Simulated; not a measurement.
# TiS2Li, a composed functional: a self-consistent calculation at fixed positions

Program: an electronic-structure code (development build), plane waves with its own PAW datasets. The cell is a known structure type with other elements put in, at an estimated volume. It was generated, and needn't be a real material.

## Input

Lengths are in Å, energies in eV and positions fractional. Keys for the starting density, mixing and convergence are left out.

```yaml
crystal:
  lattice:
    - [1.765145, 3.057318, 0.0]
    - [-1.765145, 3.057318, 0.0]
    - [0.0, 0.0, 6.149407]
  atoms:
    - { symbol: Ti, position: [0.0, 0.0, 0.0], spin: 1.0 }
    - { symbol: S, position: [0.3333, 0.3334, 0.2247] }
    - { symbol: S, position: [0.6667, 0.6666, 0.7753] }
    - { symbol: Li, position: [0.0, 0.0, 0.5] }
kpoints:
  mp_grid: { grid: [6, 6, 3], shift: [0, 0, 0] }
magnetization:
  spin_polarized: true
scf:
  occupations: { method: fermi_dirac }
hamiltonian:
  pseudopotentials: { kind: paw }
  xc:
    exchange: pbe
    correlation: pbe
    exx: { coeff: 0.304, omega: 0.145 }
basis:
  ecutwfc: 420
```

## Result

- Free energy: -4515.5722 eV per cell, -1128.8930 eV per atom (its zero depends on the PAW datasets)
- Energy extrapolated to zero smearing: -4515.5722 eV per cell
- Valence electrons: 27
- k-points at the start of the run: 34
- Spin: collinear
- Total spin moment of the cell: about 1.0 μB

Electrons near each atom are the smooth valence density's integral over a sphere (radii in Å: Ti 1.40, S 1.32, Li 1.40). The spheres may overlap, only waves up to 11 Å⁻¹ are summed, and the values aren't ionic charges. The spin moments are the program's own, from other spheres that don't overlap.

| Atom | Electrons | Spin moment, μB |
|---|---|---|
| Ti 1 | 10.96 | 0.79 |
| S 2 | 5.52 | 0.00 |
| S 3 | 5.52 | 0.00 |
| Li 4 | 2.66 | 0.00 |

Long-wave Fourier components of the smooth valence density, as its integral over the cell times exp(-iG·r), in electrons:

| h k l | d, Å | Re | Im |
|---|---|---|---|
| 0 0 1 | 6.149 | 9.38 | 0.00 |
| 0 0 2 | 3.075 | 3.81 | 0.00 |
| 0 1 0 | 3.057 | 6.44 | 0.00 |
| 1 0 0 | 3.057 | 6.45 | 0.00 |
| 1 1 0 | 3.057 | 6.45 | 0.00 |
| 0 1 1 | 2.738 | 0.76 | 0.00 |
| 0 1 -1 | 2.738 | 8.44 | 0.00 |
| 1 0 1 | 2.738 | 0.75 | 0.00 |
| 1 0 -1 | 2.738 | 8.44 | 0.00 |
| 1 1 1 | 2.738 | 8.44 | 0.00 |
| 1 1 -1 | 2.738 | 0.75 | 0.00 |
| 0 1 2 | 2.168 | 7.15 | 0.00 |
| 0 1 -2 | 2.168 | 8.52 | 0.00 |
| 1 0 2 | 2.168 | 7.15 | 0.00 |

This state isn't known to be the ground state.
